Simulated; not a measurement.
# Cu2F4, PBE +U: a self-consistent calculation at fixed positions

Program: an electronic-structure code (development build), plane waves with its own PAW datasets. The cell is a known structure type with other elements put in, at an estimated volume. It was generated, and needn't be a real material.

## Input

Lengths are in Å, energies in eV and positions fractional. Keys for the starting density, mixing and convergence are left out.

```yaml
crystal:
  lattice:
    - [4.8098954, 0.0, 0.0]
    - [0.0, 4.8098954, 0.0]
    - [0.0, 0.0, 3.0992873]
  symmetry: { detect: false, time_reversal: true }
  atoms:
    - { symbol: Cu, position: [0.0, 0.0, 0.0], spin: 1.0 }
    - { symbol: Cu, position: [0.5, 0.5, 0.5], spin: 1.0 }
    - { symbol: F, position: [0.2821, 0.2821, 0.0] }
    - { symbol: F, position: [0.2179, 0.7821, 0.5] }
    - { symbol: F, position: [0.7179, 0.7179, 0.0] }
    - { symbol: F, position: [0.7821, 0.2179, 0.5] }
kpoints:
  mp_grid: { grid: [4, 4, 6], shift: [0.5, 0.5, 0.0] }
magnetization:
  spin_polarized: true
scf:
  occupations: { method: methfessel_paxton, width: 0.0947 }
  lower_state_search: standard
hamiltonian:
  pseudopotentials: { kind: paw }
  xc: pbe
  hubbard:
    projectors: all-electron-ortho-atomic
    sites: [{ species: Cu, l: d, u_eff: 3.06 }]
    double_counting: amf
basis:
  ecutwfc: 420
```

## Result

- Free energy: -16482.7171 eV per cell, -2747.1195 eV per atom (its zero depends on the PAW datasets)
- Energy extrapolated to zero smearing: -16482.7171 eV per cell
- Valence electrons: 66
- k-points at the start of the run: 48
- Spin: collinear
- Total spin moment of the cell: about 0.0 μB

Electrons near each atom are the smooth valence density's integral over a sphere (radii in Å: Cu 1.40, F 0.96). The spheres may overlap, only waves up to 11 Å⁻¹ are summed, and the values aren't ionic charges. The spin moments are the program's own, from other spheres that don't overlap.

| Atom | Electrons | Spin moment, μB |
|---|---|---|
| Cu 1 | 18.54 | 0.79 |
| Cu 2 | 18.54 | -0.79 |
| F 3 | 6.73 | 0.01 |
| F 4 | 6.73 | -0.01 |
| F 5 | 6.73 | 0.01 |
| F 6 | 6.73 | -0.01 |

Long-wave Fourier components of the smooth valence density, as its integral over the cell times exp(-iG·r), in electrons:

| h k l | d, Å | Re | Im |
|---|---|---|---|
| 1 1 0 | 3.401 | 30.9 | 0.00 |
| 1 -1 0 | 3.401 | 30.9 | 0.00 |
| 0 1 1 | 2.605 | 22.8 | 0.00 |
| 0 1 -1 | 2.605 | 22.8 | 0.00 |
| 1 0 1 | 2.605 | 22.8 | 0.00 |
| 1 0 -1 | 2.605 | 22.8 | 0.00 |
| 0 2 0 | 2.405 | 8.37 | 0.00 |
| 2 0 0 | 2.405 | 8.37 | 0.00 |
| 1 1 1 | 2.291 | -17.4 | 0.00 |
| 1 1 -1 | 2.291 | -17.4 | 0.00 |
| 1 -1 1 | 2.291 | 17.4 | 0.00 |
| 1 -1 -1 | 2.291 | 17.4 | 0.00 |
| 1 2 0 | 2.151 | 6.72 | 0.00 |
| 1 -2 0 | 2.151 | -6.72 | 0.00 |

This state isn't known to be the ground state.
